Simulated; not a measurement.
# Mg2H4, r2SCAN: a self-consistent calculation at fixed positions

Program: an electronic-structure code (development build), plane waves with its own PAW datasets. The cell is strained, with displaced atoms. It was generated, and needn't be a real material.

## Input

Lengths are in Å, energies in eV and positions fractional. Keys for the starting density, mixing and convergence are left out.

```yaml
crystal:
  lattice:
    - [4.542536, 0.064186, -0.045263]
    - [0.064186, 4.659999, -0.032807]
    - [-0.02997, -0.021723, 3.068162]
  atoms:
    - { symbol: Mg, position: [0.997469, 0.997641, 0.976565] }
    - { symbol: Mg, position: [0.500559, 0.503477, 0.484932] }
    - { symbol: H, position: [0.305644, 0.322032, 0.019845] }
    - { symbol: H, position: [0.191365, 0.79323, 0.510607] }
    - { symbol: H, position: [0.697438, 0.709444, 0.994093] }
    - { symbol: H, position: [0.794181, 0.223838, 0.507068] }
kpoints:
  mp_grid: { grid: [4, 4, 6], shift: [0.0, 0.5, 0.5] }
magnetization:
  spin_polarized: false
scf:
  occupations: { method: fermi_dirac }
  lower_state_search: "off"
hamiltonian:
  pseudopotentials: { kind: paw }
  xc: r2scan
basis:
  ecutwfc: 500
```

## Result

- Free energy: -3918.0088 eV per cell, -653.0015 eV per atom (its zero depends on the PAW datasets)
- Energy extrapolated to zero smearing: -3918.0088 eV per cell
- Valence electrons: 24
- k-points at the start of the run: 48
- Spin: not polarised

Electrons near each atom are the smooth valence density's integral over a sphere (radii in Å: Mg 1.40, H 0.66). The spheres may overlap, only waves up to 11 Å⁻¹ are summed, and the values aren't ionic charges.

| Atom | Electrons |
|---|---|
| Mg 1 | 8.90 |
| Mg 2 | 9.03 |
| H 3 | 0.69 |
| H 4 | 0.70 |
| H 5 | 0.69 |
| H 6 | 0.70 |

Long-wave Fourier components of the smooth valence density, as its integral over the cell times exp(-iG·r), in electrons:

| h k l | d, Å | Re | Im |
|---|---|---|---|
| 0 1 0 | 4.658 | -0.27 | 0.34 |
| 1 0 0 | 4.541 | -0.05 | 0.20 |
| 1 1 0 | 3.297 | 15.0 | 0.19 |
| 1 -1 0 | 3.207 | 14.7 | 0.14 |
| 0 0 1 | 3.067 | -0.06 | 0.40 |
| 0 1 -1 | 2.578 | 12.4 | -1.62 |
| 1 0 -1 | 2.565 | 12.2 | -1.58 |
| 0 1 1 | 2.546 | 12.1 | 1.68 |
| 1 0 1 | 2.519 | 11.9 | 1.71 |
| 0 2 0 | 2.329 | 10.5 | 0.24 |
| 1 1 -1 | 2.273 | -2.29 | 0.03 |
| 2 0 0 | 2.270 | 10.6 | 0.09 |
| 1 -1 -1 | 2.222 | 2.17 | -0.09 |
| 1 1 1 | 2.220 | -2.14 | 0.90 |

This state isn't known to be the ground state.
